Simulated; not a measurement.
# H, r2SCAN: a self-consistent calculation at fixed positions

Program: an electronic-structure code (development build), plane waves with its own PAW datasets. The system is an isolated atom, molecule or cluster in a periodic box.

## Input

Lengths are in Å, energies in eV and positions fractional. Keys for the starting density, mixing and convergence are left out.

```yaml
crystal:
  lattice:
    - [11.762457, 0.0, 0.0]
    - [0.0, 9.879089, 0.0]
    - [0.0, 0.0, 9.812618]
  atoms:
    - { symbol: H, position: [0.955848, 0.949168, 0.907877] }
kpoints:
  mp_grid: { grid: [1, 1, 1], shift: [0.0, 0.0, 0.0] }
magnetization:
  spin_polarized: false
scf:
  occupations: { method: fermi_dirac, width: 0.0304 }
  lower_state_search: "off"
hamiltonian:
  pseudopotentials: { kind: paw }
  xc: r2scan
basis:
  ecutwfc: 500
```

## Result

- Free energy: -12.3647 eV per cell, -12.3647 eV per atom (its zero depends on the PAW datasets)
- Energy extrapolated to zero smearing: -12.3437 eV per cell
- Valence electrons: 1
- k-points at the start of the run: 1
- Spin: not polarised

Electrons near each atom are the smooth valence density's integral over a sphere (radii in Å: H 0.66). The spheres may overlap, only waves up to 11 Å⁻¹ are summed, and the values aren't ionic charges.

| Atom | Electrons |
|---|---|
| H 1 | 0.41 |

Long-wave Fourier components of the smooth valence density, as its integral over the cell times exp(-iG·r), in electrons:

| h k l | d, Å | Re | Im |
|---|---|---|---|
| 1 0 0 | 11.762 | 0.92 | 0.26 |
| 0 1 0 | 9.879 | 0.89 | 0.29 |
| 0 0 1 | 9.813 | 0.78 | 0.51 |
| 1 1 0 | 7.565 | 0.74 | 0.50 |
| 1 -1 0 | 7.565 | 0.89 | -0.04 |
| 1 0 1 | 7.535 | 0.58 | 0.67 |
| 1 0 -1 | 7.535 | 0.85 | -0.27 |
| 0 1 1 | 6.962 | 0.55 | 0.69 |
| 0 1 -1 | 6.962 | 0.85 | -0.23 |
| 1 1 1 | 5.991 | 0.32 | 0.77 |
| 1 1 -1 | 5.991 | 0.84 | 0.02 |
| 1 -1 1 | 5.991 | 0.72 | 0.43 |
| 1 -1 -1 | 5.991 | 0.68 | -0.49 |
| 2 0 0 | 5.881 | 0.71 | 0.44 |

This state isn't known to be the ground state.
